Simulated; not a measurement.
# C4B4Nd2, PBE: a self-consistent calculation at fixed positions

Program: an electronic-structure code (development build), plane waves with its own PAW datasets. The cell is disordered. It was generated, and needn't be a real material.

## Input

Lengths are in Å, energies in eV and positions fractional. Keys for the starting density, mixing and convergence are left out.

```yaml
crystal:
  lattice:
    - [4.472569, -0.202052, 0.19374]
    - [-0.49807, 5.695286, -0.547447]
    - [0.342813, -0.295887, 4.609769]
  atoms:
    - { symbol: C, position: [0.586036, 0.114895, 0.836323] }
    - { symbol: C, position: [0.744267, 0.583777, 0.393777] }
    - { symbol: C, position: [0.16387, 0.98117, 0.597109] }
    - { symbol: C, position: [0.729502, 0.272516, 0.339633] }
    - { symbol: B, position: [0.645011, 0.811554, 0.694771] }
    - { symbol: B, position: [0.482609, 0.664639, 0.164704] }
    - { symbol: B, position: [0.749236, 0.420872, 0.989093] }
    - { symbol: B, position: [0.393166, 0.272573, 0.155021] }
    - { symbol: Nd, position: [0.011464, 0.894707, 0.097734] }
    - { symbol: Nd, position: [0.274696, 0.425616, 0.695824] }
kpoints:
  mp_grid: { grid: [4, 3, 4], shift: [0.0, 0.5, 0.0] }
magnetization:
  spin_polarized: false
scf:
  occupations: { method: fermi_dirac }
  lower_state_search: "off"
hamiltonian:
  pseudopotentials: { kind: paw }
  xc: pbe
basis:
  ecutwfc: 420
```

## Result

- Free energy: -16275.2722 eV per cell, -1627.5272 eV per atom (its zero depends on the PAW datasets)
- Energy extrapolated to zero smearing: -16274.9049 eV per cell
- Valence electrons: 56
- k-points at the start of the run: 26
- Spin: not polarised

Electrons near each atom are the smooth valence density's integral over a sphere (radii in Å: C 1.06, B 1.15, Nd 1.40). The spheres may overlap, only waves up to 11 Å⁻¹ are summed, and the values aren't ionic charges.

| Atom | Electrons |
|---|---|
| C 1 | 3.61 |
| C 2 | 3.80 |
| C 3 | 3.38 |
| C 4 | 3.60 |
| B 5 | 2.64 |
| B 6 | 2.73 |
| B 7 | 2.98 |
| B 8 | 3.03 |
| Nd 9 | 11.77 |
| Nd 10 | 11.80 |

Long-wave Fourier components of the smooth valence density, as its integral over the cell times exp(-iG·r), in electrons:

| h k l | d, Å | Re | Im |
|---|---|---|---|
| 0 1 0 | 5.625 | -1.35 | -1.02 |
| 0 0 1 | 4.546 | 3.27 | 1.95 |
| 1 0 0 | 4.418 | 1.61 | -3.00 |
| 0 1 -1 | 3.829 | 1.49 | 7.37 |
| 1 -1 0 | 3.693 | 10.3 | -4.63 |
| 1 0 1 | 3.339 | 11.4 | -3.09 |
| 0 1 1 | 3.301 | 9.81 | -0.82 |
| 1 1 0 | 3.291 | 5.41 | 7.47 |
| 1 -1 1 | 3.163 | -7.83 | -3.76 |
| 1 0 -1 | 3.021 | -4.40 | 5.68 |
| 0 2 0 | 2.813 | 4.38 | 8.64 |
| 1 1 -1 | 2.683 | 8.07 | 9.70 |
| 1 1 1 | 2.648 | -1.08 | -2.39 |
| 1 -1 -1 | 2.640 | 7.65 | -2.56 |

This state isn't known to be the ground state.
